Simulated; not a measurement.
# Ba2CaMoO6, r2SCAN: a self-consistent calculation at fixed positions

Program: an electronic-structure code (development build), plane waves with its own PAW datasets. The cell is strained, with displaced atoms. It was generated, and needn't be a real material.

## Input

Lengths are in Å, energies in eV and positions fractional. Keys for the starting density, mixing and convergence are left out.

```yaml
crystal:
  lattice:
    - [-0.024801, 4.15972, 4.238049]
    - [4.182136, -0.033409, 4.246657]
    - [4.143122, 4.129314, 0.005605]
  atoms:
    - { symbol: Ba, position: [0.26611, 0.253474, 0.237062] }
    - { symbol: Ba, position: [0.743601, 0.753061, 0.76357] }
    - { symbol: Ca, position: [0.998046, 0.991339, 0.014011] }
    - { symbol: Mo, position: [0.507257, 0.498918, 0.498271] }
    - { symbol: O, position: [0.717295, 0.26705, 0.278599] }
    - { symbol: O, position: [0.28597, 0.71769, 0.281531] }
    - { symbol: O, position: [0.254831, 0.74449, 0.72985] }
    - { symbol: O, position: [0.732302, 0.264929, 0.723663] }
    - { symbol: O, position: [0.264498, 0.270836, 0.745475] }
    - { symbol: O, position: [0.732127, 0.719807, 0.264662] }
kpoints:
  mp_grid: { grid: [4, 4, 4], shift: [0.0, 0.0, 0.0] }
magnetization:
  spin_polarized: false
scf:
  occupations: { method: fermi_dirac, width: 0.0262 }
  lower_state_search: "off"
hamiltonian:
  pseudopotentials: { kind: paw }
  xc: r2scan
basis:
  ecutwfc: 500
```

## Result

- Free energy: -22143.2527 eV per cell, -2214.3253 eV per atom (its zero depends on the PAW datasets)
- Energy extrapolated to zero smearing: -22143.2527 eV per cell
- Valence electrons: 80
- k-points at the start of the run: 36
- Spin: not polarised

Electrons near each atom are the smooth valence density's integral over a sphere (radii in Å: Ba 1.40, Ca 1.40, Mo 1.40, O 0.95). The spheres may overlap, only waves up to 11 Å⁻¹ are summed, and the values aren't ionic charges.

| Atom | Electrons |
|---|---|
| Ba 1 | 7.34 |
| Ba 2 | 7.34 |
| Ca 3 | 8.78 |
| Mo 4 | 13.89 |
| O 5 | 5.77 |
| O 6 | 5.80 |
| O 7 | 5.72 |
| O 8 | 5.76 |
| O 9 | 5.71 |
| O 10 | 5.77 |

Long-wave Fourier components of the smooth valence density, as its integral over the cell times exp(-iG·r), in electrons:

| h k l | d, Å | Re | Im |
|---|---|---|---|
| 0 1 0 | 4.871 | -7.07 | 0.20 |
| 1 0 0 | 4.858 | -8.00 | 0.51 |
| 1 1 1 | 4.819 | -8.57 | 0.14 |
| 0 0 1 | 4.811 | -6.16 | -0.58 |
| 1 1 0 | 4.239 | 16.9 | 0.77 |
| 0 1 1 | 4.175 | 16.7 | 1.22 |
| 1 0 1 | 4.161 | 17.2 | 0.65 |
| 1 2 1 | 2.980 | 11.3 | -0.36 |
| 0 1 -1 | 2.971 | 11.3 | -0.60 |
| 1 -1 0 | 2.970 | 11.3 | -1.00 |
| 1 0 -1 | 2.970 | 10.9 | -1.81 |
| 2 1 1 | 2.969 | 11.5 | 0.36 |
| 1 1 2 | 2.925 | 11.1 | -0.99 |
| 1 2 0 | 2.555 | 1.10 | 0.96 |

This state isn't known to be the ground state.
